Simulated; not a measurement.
# Mn4C8, a composed functional: a self-consistent calculation at fixed positions

Program: an electronic-structure code (development build), plane waves with its own PAW datasets. The cell is a known structure type with other elements put in, at an estimated volume. It was generated, and needn't be a real material.

## Input

Lengths are in Å, energies in eV and positions fractional. Keys for the starting density, mixing and convergence are left out.

```yaml
crystal:
  lattice:
    - [5.054721, 0.0, 0.0]
    - [0.0, 5.054721, 0.0]
    - [0.0, 0.0, 5.054721]
  atoms:
    - { symbol: Mn, position: [0.25, 0.25, 0.25] }
    - { symbol: Mn, position: [0.75, 0.75, 0.25] }
    - { symbol: Mn, position: [0.25, 0.75, 0.75] }
    - { symbol: Mn, position: [0.75, 0.25, 0.75] }
    - { symbol: C, position: [0.9, 0.9, 0.9] }
    - { symbol: C, position: [0.1, 0.1, 0.9] }
    - { symbol: C, position: [0.9, 0.1, 0.1] }
    - { symbol: C, position: [0.1, 0.9, 0.1] }
    - { symbol: C, position: [0.6, 0.6, 0.6] }
    - { symbol: C, position: [0.4, 0.4, 0.6] }
    - { symbol: C, position: [0.6, 0.4, 0.4] }
    - { symbol: C, position: [0.4, 0.6, 0.4] }
kpoints:
  mp_grid: { grid: [4, 4, 4], shift: [0.5, 0.5, 0.5] }
magnetization:
  spin_polarized: false
scf:
  occupations: { method: methfessel_paxton, width: 0.1168 }
  lower_state_search: "off"
hamiltonian:
  pseudopotentials: { kind: paw }
  xc: { exchange: rpw86, correlation: pbe }
basis:
  ecutwfc: 420
```

## Result

- Free energy: -17700.5775 eV per cell, -1475.0481 eV per atom (its zero depends on the PAW datasets)
- Energy extrapolated to zero smearing: -17700.5769 eV per cell
- Valence electrons: 92
- k-points at the start of the run: 4
- Spin: not polarised

Electrons near each atom are the smooth valence density's integral over a sphere (radii in Å: Mn 1.40, C 1.06). The spheres may overlap, only waves up to 11 Å⁻¹ are summed, and the values aren't ionic charges.

| Atom | Electrons |
|---|---|
| Mn 1 | 14.93 |
| Mn 2 | 14.93 |
| Mn 3 | 14.93 |
| Mn 4 | 14.93 |
| C 5 | 4.96 |
| C 6 | 4.96 |
| C 7 | 4.96 |
| C 8 | 4.96 |
| C 9 | 4.96 |
| C 10 | 4.96 |
| C 11 | 4.96 |
| C 12 | 4.96 |

Long-wave Fourier components of the smooth valence density, as its integral over the cell times exp(-iG·r), in electrons:

| h k l | d, Å | Re | Im |
|---|---|---|---|
| 0 1 1 | 3.574 | 14.1 | 0.00 |
| 0 1 -1 | 3.574 | 14.1 | 0.00 |
| 1 0 1 | 3.574 | 14.1 | 0.00 |
| 1 0 -1 | 3.574 | 14.1 | 0.00 |
| 1 1 0 | 3.574 | 14.1 | 0.00 |
| 1 -1 0 | 3.574 | 14.1 | 0.00 |
| 1 1 1 | 2.918 | 0.00 | 36.9 |
| 1 1 -1 | 2.918 | 0.00 | -36.9 |
| 1 -1 1 | 2.918 | 0.00 | -36.9 |
| 1 -1 -1 | 2.918 | 0.00 | 36.9 |
| 0 0 2 | 2.527 | -32.6 | 0.00 |
| 0 2 0 | 2.527 | -32.6 | 0.00 |
| 2 0 0 | 2.527 | -32.6 | 0.00 |
| 1 1 2 | 2.064 | 1.99 | 0.00 |

This state isn't known to be the ground state.
